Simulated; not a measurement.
# Te13Sr6, r2SCAN: a self-consistent calculation at fixed positions

Program: an electronic-structure code (development build), plane waves with its own PAW datasets. The system is an isolated atom, molecule or cluster in a periodic box.

## Input

Lengths are in Å, energies in eV and positions fractional. Keys for the starting density, mixing and convergence are left out.

```yaml
crystal:
  lattice:
    - [17.013972, 0.0, 0.0]
    - [0.0, 15.97017, 0.0]
    - [0.0, 0.0, 15.930029]
  atoms:
    - { symbol: Te, position: [0.642549917, 0.744937366, 0.483553207] }
    - { symbol: Te, position: [0.66645866, 0.583213018, 0.709773195] }
    - { symbol: Te, position: [0.765627545, 0.490804403, 0.451700514] }
    - { symbol: Te, position: [0.375868189, 0.750309086, 0.515092672] }
    - { symbol: Te, position: [0.401201959, 0.593480079, 0.749679896] }
    - { symbol: Te, position: [0.469600861, 0.660404013, 0.259587474] }
    - { symbol: Te, position: [0.499015486, 0.511324331, 0.49954431] }
    - { symbol: Sr, position: [0.52458282, 0.67439692, 0.613327689] }
    - { symbol: Te, position: [0.524503217, 0.331951837, 0.736784301] }
    - { symbol: Te, position: [0.600813349, 0.401282907, 0.250320104] }
    - { symbol: Sr, position: [0.621357713, 0.567359771, 0.354721624] }
    - { symbol: Te, position: [0.62514817, 0.256793105, 0.490817912] }
    - { symbol: Sr, position: [0.640727992, 0.419441646, 0.599444832] }
    - { symbol: Te, position: [0.234372455, 0.505278419, 0.542465146] }
    - { symbol: Te, position: [0.334556322, 0.402984684, 0.294356944] }
    - { symbol: Sr, position: [0.345629083, 0.583163265, 0.401236678] }
    - { symbol: Te, position: [0.350972128, 0.249690914, 0.530694109] }
    - { symbol: Sr, position: [0.375510109, 0.412978211, 0.642617283] }
    - { symbol: Sr, position: [0.476921427, 0.329007872, 0.390918893] }
kpoints:
  mp_grid: { grid: [1, 1, 1], shift: [0.0, 0.0, 0.0] }
magnetization:
  spin_polarized: false
scf:
  occupations: { method: cold, width: 0.0873 }
  lower_state_search: "off"
hamiltonian:
  pseudopotentials: { kind: paw }
  xc: r2scan
basis:
  ecutwfc: 500
```

## Result

- Free energy: -112266.9730 eV per cell, -5908.7881 eV per atom (its zero depends on the PAW datasets)
- Energy extrapolated to zero smearing: -112266.9485 eV per cell
- Valence electrons: 268
- k-points at the start of the run: 1
- Spin: not polarised

Electrons near each atom are the smooth valence density's integral over a sphere (radii in Å: Te 1.40, Sr 1.40). The spheres may overlap, only waves up to 11 Å⁻¹ are summed, and the values aren't ionic charges.

| Atom | Electrons |
|---|---|
| Te 1 | 13.96 |
| Te 2 | 13.98 |
| Te 3 | 13.97 |
| Te 4 | 13.97 |
| Te 5 | 13.94 |
| Te 6 | 13.96 |
| Te 7 | 14.22 |
| Sr 8 | 8.04 |
| Te 9 | 13.98 |
| Te 10 | 13.98 |
| Sr 11 | 8.01 |
| Te 12 | 13.99 |
| Sr 13 | 8.02 |
| Te 14 | 13.98 |
| Te 15 | 13.98 |
| Sr 16 | 8.00 |
| Te 17 | 13.97 |
| Sr 18 | 8.00 |
| Sr 19 | 8.01 |

Long-wave Fourier components of the smooth valence density, as its integral over the cell times exp(-iG·r), in electrons:

| h k l | d, Å | Re | Im |
|---|---|---|---|
| 1 0 0 | 17.014 | -171 | -1.29 |
| 0 1 0 | 15.970 | -159 | -2.08 |
| 0 0 1 | 15.930 | -160 | 1.59 |
| 1 1 0 | 11.644 | 90.2 | -0.49 |
| 1 -1 0 | 11.644 | 94.0 | -1.39 |
| 1 0 1 | 11.629 | 90.9 | -0.52 |
| 1 0 -1 | 11.629 | 89.4 | 2.91 |
| 0 1 1 | 11.278 | 79.5 | 1.28 |
| 0 1 -1 | 11.278 | 87.2 | -0.14 |
| 1 1 1 | 9.400 | -36.5 | -0.84 |
| 1 1 -1 | 9.400 | -31.7 | 2.43 |
| 1 -1 1 | 9.400 | -39.6 | 1.21 |
| 1 -1 -1 | 9.400 | -45.4 | -1.63 |
| 2 0 0 | 8.507 | 13.3 | 0.32 |

This state isn't known to be the ground state.
